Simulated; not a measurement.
# O8K5Tl2, a composed functional: a self-consistent calculation at fixed positions

Program: an electronic-structure code (development build), plane waves with its own PAW datasets. The cell is a crystal's, with a point defect. It was generated, and needn't be a real material.

## Input

Lengths are in Å, energies in eV and positions fractional. Keys for the starting density, mixing and convergence are left out.

```yaml
crystal:
  lattice:
    - [6.569426, 0.039906, -0.007422]
    - [-1.750808, 6.331666, -0.043089]
    - [-0.897685, -1.905089, 7.531902]
  atoms:
    - { symbol: O, position: [0.017841, 0.102181, 0.228691] }
    - { symbol: O, position: [0.991126, 0.876855, 0.757361] }
    - { symbol: K, position: [0.166922, 0.789023, 0.164202] }
    - { symbol: K, position: [0.818058, 0.240549, 0.824211] }
    - { symbol: O, position: [0.170731, 0.550862, 0.423669] }
    - { symbol: O, position: [0.812602, 0.46258, 0.574803] }
    - { symbol: O, position: [0.765874, 0.462087, 0.145012] }
    - { symbol: O, position: [0.239227, 0.524811, 0.846872] }
    - { symbol: Tl, position: [0.855505, 0.304756, 0.333493] }
    - { symbol: Tl, position: [0.174447, 0.731969, 0.677549] }
    - { symbol: K, position: [0.659507, 0.788412, 0.449701] }
    - { symbol: O, position: [0.535001, 0.049515, 0.26403] }
    - { symbol: O, position: [0.43913, 0.936006, 0.726826] }
    - { symbol: K, position: [0.316933, 0.218153, 0.028684] }
    - { symbol: K, position: [0.64445, 0.752045, 0.97709] }
kpoints:
  mp_grid: { grid: [3, 3, 3], shift: [0.0, 0.5, 0.0] }
magnetization:
  spin_polarized: false
scf:
  occupations: { method: fermi_dirac }
  lower_state_search: "off"
hamiltonian:
  pseudopotentials: { kind: paw }
  xc: { exchange: r2scan, correlation: pbe }
basis:
  ecutwfc: 500
```

## Result

- Free energy: -35161.4892 eV per cell, -2344.0993 eV per atom (its zero depends on the PAW datasets)
- Energy extrapolated to zero smearing: -35161.1846 eV per cell
- Valence electrons: 119
- k-points at the start of the run: 14
- Spin: not polarised

Electrons near each atom are the smooth valence density's integral over a sphere (radii in Å: O 0.95, K 1.40, Tl 1.40). The spheres may overlap, only waves up to 11 Å⁻¹ are summed, and the values aren't ionic charges.

| Atom | Electrons |
|---|---|
| O 1 | 5.54 |
| O 2 | 5.69 |
| K 3 | 7.89 |
| K 4 | 7.85 |
| O 5 | 5.55 |
| O 6 | 5.51 |
| O 7 | 5.55 |
| O 8 | 5.50 |
| Tl 9 | 11.58 |
| Tl 10 | 12.14 |
| K 11 | 7.83 |
| O 12 | 5.47 |
| O 13 | 5.67 |
| K 14 | 7.85 |
| K 15 | 7.85 |

Long-wave Fourier components of the smooth valence density, as its integral over the cell times exp(-iG·r), in electrons:

| h k l | d, Å | Re | Im |
|---|---|---|---|
| 0 0 1 | 7.517 | 1.26 | -2.01 |
| 1 0 0 | 6.236 | 13.0 | 3.62 |
| 0 1 0 | 6.139 | -2.00 | 8.70 |
| 0 1 -1 | 5.477 | 22.6 | -5.94 |
| 1 0 -1 | 5.298 | -17.6 | -6.09 |
| 1 -1 0 | 5.206 | -26.6 | 1.59 |
| 1 0 1 | 4.420 | 3.56 | -6.70 |
| 1 -1 1 | 4.407 | 15.5 | -7.03 |
| 0 1 1 | 4.259 | -10.0 | -7.05 |
| 1 -1 -1 | 4.163 | 15.4 | -1.77 |
| 1 1 -1 | 3.874 | 10.5 | -4.33 |
| 1 1 0 | 3.846 | 4.86 | -8.01 |
| 0 0 2 | 3.759 | -16.5 | 1.73 |
| 0 1 -2 | 3.639 | -27.2 | 7.05 |

This state isn't known to be the ground state.
